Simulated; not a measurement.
# Sn3GeCu4La2, a composed functional: a self-consistent calculation at fixed positions

Program: an electronic-structure code (development build), plane waves with its own PAW datasets. The cell is a crystal's, with a point defect. It was generated, and needn't be a real material.

## Input

Lengths are in Å, energies in eV and positions fractional. Keys for the starting density, mixing and convergence are left out.

```yaml
crystal:
  lattice:
    - [4.338118, -0.04243, 0.034975]
    - [-0.04243, 4.374316, 0.028595]
    - [0.082337, 0.067317, 10.503396]
  atoms:
    - { symbol: Sn, position: [0.997573, 0.519604, 0.879015] }
    - { symbol: Ge, position: [0.513673, 0.013358, 0.103238] }
    - { symbol: Cu, position: [0.014476, 0.490149, 0.636824] }
    - { symbol: Cu, position: [0.495342, 0.991734, 0.377151] }
    - { symbol: La, position: [0.987432, 0.501842, 0.230165] }
    - { symbol: La, position: [0.51253, 0.006876, 0.742774] }
    - { symbol: Sn, position: [0.976998, 0.979522, 0.498113] }
    - { symbol: Sn, position: [0.48312, 0.521146, 0.506629] }
    - { symbol: Cu, position: [0.996326, 0.007786, 0.993941] }
    - { symbol: Cu, position: [0.501493, 0.478326, 0.009657] }
kpoints:
  mp_grid: { grid: [4, 4, 2], shift: [0.5, 0.5, 0.0] }
magnetization:
  spin_polarized: false
scf:
  occupations: { method: fermi_dirac }
  lower_state_search: "off"
hamiltonian:
  pseudopotentials: { kind: paw }
  xc: { exchange: r2scan, correlation: pbesol }
basis:
  ecutwfc: 500
```

## Result

- Free energy: -61548.8844 eV per cell, -6154.8884 eV per atom (its zero depends on the PAW datasets)
- Energy extrapolated to zero smearing: -61548.8126 eV per cell
- Valence electrons: 154
- k-points at the start of the run: 16
- Spin: not polarised

Electrons near each atom are the smooth valence density's integral over a sphere (radii in Å: Sn 1.40, Ge 1.40, Cu 1.40, La 1.40). The spheres may overlap, only waves up to 11 Å⁻¹ are summed, and the values aren't ionic charges.

| Atom | Electrons |
|---|---|
| Sn 1 | 12.60 |
| Ge 2 | 13.16 |
| Cu 3 | 18.89 |
| Cu 4 | 18.76 |
| La 5 | 8.15 |
| La 6 | 8.21 |
| Sn 7 | 12.54 |
| Sn 8 | 12.55 |
| Cu 9 | 18.79 |
| Cu 10 | 18.81 |

Long-wave Fourier components of the smooth valence density, as its integral over the cell times exp(-iG·r), in electrons:

| h k l | d, Å | Re | Im |
|---|---|---|---|
| 0 0 1 | 10.502 | 6.31 | 2.16 |
| 0 0 2 | 5.251 | 44.1 | -4.16 |
| 0 1 0 | 4.373 | 1.20 | -0.37 |
| 1 0 0 | 4.337 | -1.08 | 1.12 |
| 0 1 1 | 4.056 | -0.22 | -29.9 |
| 1 0 1 | 4.032 | 1.93 | 29.1 |
| 0 1 -1 | 4.019 | -0.43 | 19.1 |
| 1 0 -1 | 3.986 | -0.73 | -24.3 |
| 0 0 3 | 3.501 | 25.0 | -6.49 |
| 0 1 2 | 3.382 | 1.29 | 16.0 |
| 1 0 2 | 3.371 | -5.01 | -7.74 |
| 0 1 -2 | 3.339 | 8.89 | -16.7 |
| 1 0 -2 | 3.318 | -4.60 | 8.84 |
| 1 -1 0 | 3.110 | -9.85 | 2.29 |

This state isn't known to be the ground state.
